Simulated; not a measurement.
# Ta8Ga23, PBE: a self-consistent calculation at fixed positions

Program: an electronic-structure code (development build), plane waves with its own PAW datasets. The cell is a crystal's, with a point defect. It was generated, and needn't be a real material.

## Input

Lengths are in Å, energies in eV and positions fractional. Keys for the starting density, mixing and convergence are left out.

```yaml
crystal:
  lattice:
    - [-5.790448, 1.927876, 4.48252]
    - [3.866132, 7.735098, -0.002632]
    - [-5.785307, 5.795901, -4.48116]
  atoms:
    - { symbol: Ta, position: [0.999682, 0.001752, 0.009109] }
    - { symbol: Ta, position: [0.489232, 0.499668, 0.50631] }
    - { symbol: Ta, position: [0.253327, 0.756694, 0.246011] }
    - { symbol: Ta, position: [0.373529, 0.12508, 0.377534] }
    - { symbol: Ta, position: [0.735743, 0.250807, 0.745266] }
    - { symbol: Ta, position: [0.129074, 0.379988, 0.127527] }
    - { symbol: Ta, position: [0.881677, 0.622315, 0.866214] }
    - { symbol: Ta, position: [0.628339, 0.850046, 0.623883] }
    - { symbol: Ga, position: [0.438267, 0.805411, 0.429958] }
    - { symbol: Ga, position: [0.925611, 0.313831, 0.933488] }
    - { symbol: Ga, position: [0.298964, 0.431236, 0.310479] }
    - { symbol: Ga, position: [0.696296, 0.570756, 0.671424] }
    - { symbol: Ga, position: [0.051603, 0.688607, 0.070632] }
    - { symbol: Ga, position: [0.800122, 0.932456, 0.817071] }
    - { symbol: Ga, position: [0.563845, 0.170628, 0.576115] }
    - { symbol: Ga, position: [0.651039, 0.71313, 0.160428] }
    - { symbol: Ga, position: [0.162294, 0.222414, 0.641853] }
    - { symbol: Ga, position: [0.523303, 0.341858, 0.037334] }
    - { symbol: Ga, position: [0.899748, 0.487019, 0.411556] }
    - { symbol: Ga, position: [0.021446, 0.84086, 0.52486] }
    - { symbol: Ga, position: [0.401574, 0.96124, 0.900381] }
    - { symbol: Ga, position: [0.779973, 0.091843, 0.28256] }
    - { symbol: Ga, position: [0.27237, 0.589212, 0.780235] }
    - { symbol: Ga, position: [0.717944, 0.390091, 0.2232] }
    - { symbol: Ga, position: [0.216106, 0.903227, 0.722667] }
    - { symbol: Ga, position: [0.595033, 0.03072, 0.098596] }
    - { symbol: Ga, position: [0.946882, 0.156129, 0.46533] }
    - { symbol: Ga, position: [0.106226, 0.512042, 0.582502] }
    - { symbol: Ga, position: [0.460428, 0.658658, 0.961639] }
    - { symbol: Ga, position: [0.847555, 0.783402, 0.350415] }
    - { symbol: Ga, position: [0.351291, 0.283501, 0.848422] }
kpoints:
  mp_grid: { grid: [3, 3, 3], shift: [0.5, 0.0, 0.0] }
magnetization:
  spin_polarized: false
scf:
  occupations: { method: fermi_dirac }
  lower_state_search: "off"
hamiltonian:
  pseudopotentials: { kind: paw }
  xc: pbe
basis:
  ecutwfc: 420
```

## Result

- Free energy: -166470.0900 eV per cell, -5370.0029 eV per atom (its zero depends on the PAW datasets)
- Energy extrapolated to zero smearing: -166469.9420 eV per cell
- Valence electrons: 403
- k-points at the start of the run: 14
- Spin: not polarised

Electrons near each atom are the smooth valence density's integral over a sphere (radii in Å: Ta 1.40, Ga 1.40). The spheres may overlap, only waves up to 11 Å⁻¹ are summed, and the values aren't ionic charges.

| Atom | Electrons |
|---|---|
| Ta 1 | 10.98 |
| Ta 2 | 11.13 |
| Ta 3 | 11.05 |
| Ta 4 | 10.99 |
| Ta 5 | 11.16 |
| Ta 6 | 11.02 |
| Ta 7 | 11.08 |
| Ta 8 | 11.19 |
| Ga 9 | 12.25 |
| Ga 10 | 12.17 |
| Ga 11 | 12.25 |
| Ga 12 | 12.41 |
| Ga 13 | 12.19 |
| Ga 14 | 12.14 |
| Ga 15 | 12.22 |
| Ga 16 | 12.02 |
| Ga 17 | 12.11 |
| Ga 18 | 12.09 |
| Ga 19 | 12.14 |
| Ga 20 | 12.10 |
| Ga 21 | 12.09 |
| Ga 22 | 12.16 |
| Ga 23 | 12.13 |
| Ga 24 | 12.07 |
| Ga 25 | 12.06 |
| Ga 26 | 12.04 |
| Ga 27 | 12.08 |
| Ga 28 | 12.18 |
| Ga 29 | 12.12 |
| Ga 30 | 12.21 |
| Ga 31 | 12.08 |

Long-wave Fourier components of the smooth valence density, as its integral over the cell times exp(-iG·r), in electrons:

| h k l | d, Å | Re | Im |
|---|---|---|---|
| 0 0 1 | 8.226 | -8.77 | 9.15 |
| 0 1 0 | 8.074 | -12.3 | 6.68 |
| 0 1 1 | 7.101 | 1.57 | 7.94 |
| 1 0 0 | 6.902 | -5.87 | 11.8 |
| 1 0 1 | 6.780 | 5.40 | 1.46 |
| 1 -1 0 | 5.985 | -9.01 | 10.1 |
| 1 1 1 | 5.328 | 15.1 | 2.52 |
| 1 -1 1 | 5.066 | 1.34 | 7.22 |
| 0 1 -1 | 4.975 | -4.26 | -6.72 |
| 1 1 0 | 4.727 | -3.25 | 15.9 |
| 1 -1 -1 | 4.641 | -13.7 | -5.46 |
| 1 0 -1 | 4.481 | -22.8 | 0.35 |
| 1 0 2 | 4.382 | 14.1 | -1.70 |
| 0 1 2 | 4.308 | 2.95 | 5.86 |

This state isn't known to be the ground state.
